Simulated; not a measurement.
# CaTl3, PBE: a self-consistent calculation at fixed positions

Program: an electronic-structure code (development build), plane waves with its own PAW datasets. The cell is strained, with displaced atoms. It was generated, and needn't be a real material.

## Input

Lengths are in Å, energies in eV and positions fractional. Keys for the starting density, mixing and convergence are left out.

```yaml
crystal:
  lattice:
    - [4.853564, 0.118241, 0.098456]
    - [0.118241, 4.975276, -0.031539]
    - [0.098456, -0.031539, 4.855445]
  atoms:
    - { symbol: Ca, position: [0.003781, 0.970152, 0.932073] }
    - { symbol: Tl, position: [0.026729, 0.509878, 0.450258] }
    - { symbol: Tl, position: [0.467057, 0.976058, 0.533806] }
    - { symbol: Tl, position: [0.560218, 0.474489, 0.996643] }
kpoints:
  mp_grid: { grid: [4, 4, 4], shift: [0.5, 0.5, 0.0] }
magnetization:
  spin_polarized: false
scf:
  occupations: { method: methfessel_paxton, width: 0.1929 }
  lower_state_search: "off"
hamiltonian:
  pseudopotentials: { kind: paw }
  xc: pbe
basis:
  ecutwfc: 420
```

## Result

- Free energy: -36149.8274 eV per cell, -9037.4568 eV per atom (its zero depends on the PAW datasets)
- Energy extrapolated to zero smearing: -36149.8244 eV per cell
- Valence electrons: 49
- k-points at the start of the run: 32
- Spin: not polarised

Electrons near each atom are the smooth valence density's integral over a sphere (radii in Å: Ca 1.40, Tl 1.40). The spheres may overlap, only waves up to 11 Å⁻¹ are summed, and the values aren't ionic charges.

| Atom | Electrons |
|---|---|
| Ca 1 | 8.43 |
| Tl 2 | 11.28 |
| Tl 3 | 11.30 |
| Tl 4 | 11.28 |

Long-wave Fourier components of the smooth valence density, as its integral over the cell times exp(-iG·r), in electrons:

| h k l | d, Å | Re | Im |
|---|---|---|---|
| 0 1 0 | 4.971 | -2.52 | 1.95 |
| 0 0 1 | 4.852 | -2.37 | 2.40 |
| 1 0 0 | 4.846 | -1.63 | -0.21 |
| 1 1 0 | 3.557 | -1.36 | -1.72 |
| 1 0 1 | 3.502 | -1.72 | 4.07 |
| 0 1 -1 | 3.497 | -1.91 | -8.38 |
| 0 1 1 | 3.447 | -2.99 | 4.60 |
| 1 -1 0 | 3.389 | -2.91 | -4.91 |
| 1 0 -1 | 3.361 | -1.52 | 7.10 |
| 1 1 1 | 2.896 | 24.1 | 3.21 |
| 1 1 -1 | 2.842 | 22.4 | -2.76 |
| 1 -1 1 | 2.830 | 23.4 | -1.73 |
| 1 -1 -1 | 2.729 | 20.8 | -7.16 |
| 0 2 0 | 2.485 | 20.1 | 4.38 |

This state isn't known to be the ground state.
